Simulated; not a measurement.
# Cl6Ru2, a composed functional: a self-consistent calculation at fixed positions

Program: an electronic-structure code (development build), plane waves with its own PAW datasets. The cell is strained, with displaced atoms. It was generated, and needn't be a real material.

## Input

Lengths are in Å, energies in eV and positions fractional. Keys for the starting density, mixing and convergence are left out.

```yaml
crystal:
  lattice:
    - [6.118195, 0.212299, -0.142974]
    - [-2.87524, 5.117371, 0.105867]
    - [-0.131956, 0.03664, 5.729557]
  atoms:
    - { symbol: Cl, position: [0.309204, 0.998273, 0.241245] }
    - { symbol: Cl, position: [0.293203, 0.33058, 0.761604] }
    - { symbol: Cl, position: [0.022572, 0.302699, 0.249928] }
    - { symbol: Cl, position: [0.713245, 0.995529, 0.747598] }
    - { symbol: Cl, position: [0.684002, 0.688563, 0.23479] }
    - { symbol: Cl, position: [0.001044, 0.735056, 0.759767] }
    - { symbol: Ru, position: [0.002466, 0.95547, 0.016633] }
    - { symbol: Ru, position: [0.992942, 0.966739, 0.465369] }
kpoints:
  mp_grid: { grid: [2, 2, 2], shift: [0, 0, 0] }
magnetization:
  spin_polarized: false
scf:
  occupations: { method: fermi_dirac }
hamiltonian:
  pseudopotentials: { kind: paw }
  xc:
    exchange: pbe
    correlation: pbe
    exx: { coeff: 0.278, omega: 0.176 }
basis:
  ecutwfc: 420
```

## Result

The hybrid ran on the mesh above. Its free energy and density were then corrected to a 4×4×3 mesh, by adding the change that a PBE run showed between the two meshes.

- Free energy: -18244.8637 eV per cell, -2280.6080 eV per atom (its zero depends on the PAW datasets)
- Valence electrons: 74
- k-points at the start of the run: 8
- Spin: not polarised

Electrons near each atom are the smooth valence density's integral over a sphere (radii in Å: Cl 1.28, Ru 1.40). The spheres may overlap, only waves up to 11 Å⁻¹ are summed, and the values aren't ionic charges.

| Atom | Electrons |
|---|---|
| Cl 1 | 6.45 |
| Cl 2 | 6.16 |
| Cl 3 | 6.33 |
| Cl 4 | 6.26 |
| Cl 5 | 6.37 |
| Cl 6 | 6.82 |
| Ru 7 | 15.89 |
| Ru 8 | 15.55 |

Long-wave Fourier components of the smooth valence density, as the integral over the cell of the density times exp(-iG·r), in electrons:

| h k l | d, Å | Re | Im |
|---|---|---|---|
| 0 0 1 | 5.724 | 1.81 | -4.29 |
| 1 0 0 | 5.436 | 30.8 | -0.50 |
| 0 1 0 | 5.214 | 29.5 | 7.06 |
| 1 -1 0 | 5.112 | 31.5 | -4.27 |
| 1 0 -1 | 4.010 | 0.86 | 1.63 |
| 1 -1 -1 | 3.905 | 1.94 | 0.56 |
| 0 1 1 | 3.885 | -0.01 | -1.88 |
| 1 0 1 | 3.877 | -0.47 | -3.42 |
| 0 1 -1 | 3.825 | -0.27 | 4.29 |
| 1 -1 1 | 3.727 | -0.85 | -4.44 |
| 1 1 0 | 3.116 | 9.85 | 5.57 |
| 2 -1 0 | 3.051 | 10.9 | -3.49 |
| 1 -2 0 | 2.933 | 5.06 | -9.89 |
| 0 0 2 | 2.862 | -2.24 | 1.79 |

This state isn't known to be the ground state.
